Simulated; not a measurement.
# ZnNd, r2SCAN: a self-consistent calculation at fixed positions

Program: an electronic-structure code (development build), plane waves with its own PAW datasets. The cell is a known structure type with other elements put in, at an estimated volume. It was generated, and needn't be a real material.

## Input

Lengths are in Å, energies in eV and positions fractional. Keys for the starting density, mixing and convergence are left out.

```yaml
crystal:
  lattice:
    - [3.704581, 0.0, 0.0]
    - [0.0, 3.704581, 0.0]
    - [0.0, 0.0, 3.704581]
  atoms:
    - { symbol: Zn, position: [0.5, 0.5, 0.5] }
    - { symbol: Nd, position: [0.0, 0.0, 0.0] }
kpoints:
  mp_grid: { grid: [5, 5, 5], shift: [0.0, 0.0, 0.0] }
magnetization:
  spin_polarized: false
scf:
  occupations: { method: fermi_dirac }
  lower_state_search: standard
hamiltonian:
  pseudopotentials: { kind: paw }
  xc: r2scan
basis:
  ecutwfc: 500
```

## Result

- Free energy: -10668.6533 eV per cell, -5334.3266 eV per atom (its zero depends on the PAW datasets)
- Energy extrapolated to zero smearing: -10668.4792 eV per cell
- Valence electrons: 26
- k-points at the start of the run: 63 (the crystal's symmetry wasn't imposed)
- Spin: not polarised

Electrons near each atom are the smooth valence density's integral over a sphere (radii in Å: Zn 1.40, Nd 1.40). The spheres may overlap, only waves up to 11 Å⁻¹ are summed, and the values aren't ionic charges.

| Atom | Electrons |
|---|---|
| Zn 1 | 11.26 |
| Nd 2 | 11.53 |

Long-wave Fourier components of the smooth valence density, as its integral over the cell times exp(-iG·r), in electrons:

| h k l | d, Å | Re | Im |
|---|---|---|---|
| 0 0 1 | 3.705 | -1.25 | 0.00 |
| 0 1 0 | 3.705 | -1.25 | 0.00 |
| 1 0 0 | 3.705 | -1.25 | 0.00 |
| 0 1 1 | 2.619 | 13.2 | 0.00 |
| 0 1 -1 | 2.619 | 13.2 | 0.00 |
| 1 0 1 | 2.619 | 13.2 | 0.00 |
| 1 0 -1 | 2.619 | 13.2 | 0.00 |
| 1 1 0 | 2.619 | 13.2 | 0.00 |
| 1 -1 0 | 2.619 | 13.2 | 0.00 |
| 1 1 1 | 2.139 | -2.81 | 0.00 |
| 1 1 -1 | 2.139 | -2.81 | 0.00 |
| 1 -1 1 | 2.139 | -2.81 | 0.00 |
| 1 -1 -1 | 2.139 | -2.81 | 0.00 |
| 0 0 2 | 1.852 | 8.55 | 0.00 |

This state isn't known to be the ground state.
